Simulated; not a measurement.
# LaSb, PBE: a self-consistent calculation at fixed positions

Program: an electronic-structure code (development build), plane waves with its own PAW datasets. The cell is a known structure type with other elements put in, then strained and with its atoms displaced. It was generated, and needn't be a real material.

## Input

Lengths are in Å, energies in eV and positions fractional. Keys for the starting density, mixing and convergence are left out.

```yaml
crystal:
  lattice:
    - [0.047732, 3.305375, 3.076878]
    - [3.238898, 0.058398, 3.066212]
    - [3.209831, 3.265643, 0.087464]
  atoms:
    - { symbol: La, position: [0.001159, 0.99887, 0.968283], spin: 0.5 }
    - { symbol: Sb, position: [0.514416, 0.469722, 0.482591], spin: 0.5 }
kpoints:
  mp_grid: { grid: [5, 5, 5], shift: [0.5, 0.0, 0.0] }
magnetization:
  spin_polarized: true
scf:
  occupations: { method: fermi_dirac, width: 0.0611 }
hamiltonian:
  pseudopotentials: { kind: paw }
  xc: pbe
basis:
  ecutwfc: 420
total_charge: -1.0
```

## Result

- Free energy: -12725.3473 eV per cell, -6362.6737 eV per atom (its zero depends on the PAW datasets)
- Energy extrapolated to zero smearing: -12725.3384 eV per cell
- Valence electrons: 27
- k-points at the start of the run: 63
- Spin: collinear, with every site's spin moment under 0.01 μB

Electrons near each atom are the smooth valence density's integral over a sphere (radii in Å: La 1.40, Sb 1.40). The spheres may overlap, only waves up to 11 Å⁻¹ are summed, and the values aren't ionic charges.

| Atom | Electrons |
|---|---|
| La 1 | 8.49 |
| Sb 2 | 13.51 |

Long-wave Fourier components of the smooth valence density, as its integral over the cell times exp(-iG·r), in electrons:

| h k l | d, Å | Re | Im |
|---|---|---|---|
| 1 1 1 | 3.721 | -4.87 | -1.09 |
| 1 0 0 | 3.645 | -4.94 | 0.90 |
| 0 1 0 | 3.630 | -4.81 | -1.92 |
| 0 0 1 | 3.583 | -5.03 | -0.08 |
| 1 0 1 | 3.255 | 14.0 | 1.06 |
| 0 1 1 | 3.200 | 13.3 | 3.68 |
| 1 1 0 | 3.026 | 12.9 | 0.89 |
| 1 1 2 | 2.288 | 8.53 | 3.00 |
| 1 -1 0 | 2.276 | 8.71 | -1.92 |
| 2 1 1 | 2.252 | 8.70 | 1.19 |
| 1 2 1 | 2.226 | 8.06 | 2.98 |
| 0 1 -1 | 2.183 | 8.32 | 0.16 |
| 1 0 -1 | 2.172 | 8.13 | -1.66 |
| 2 1 2 | 1.971 | -4.26 | -0.77 |

This state isn't known to be the ground state.
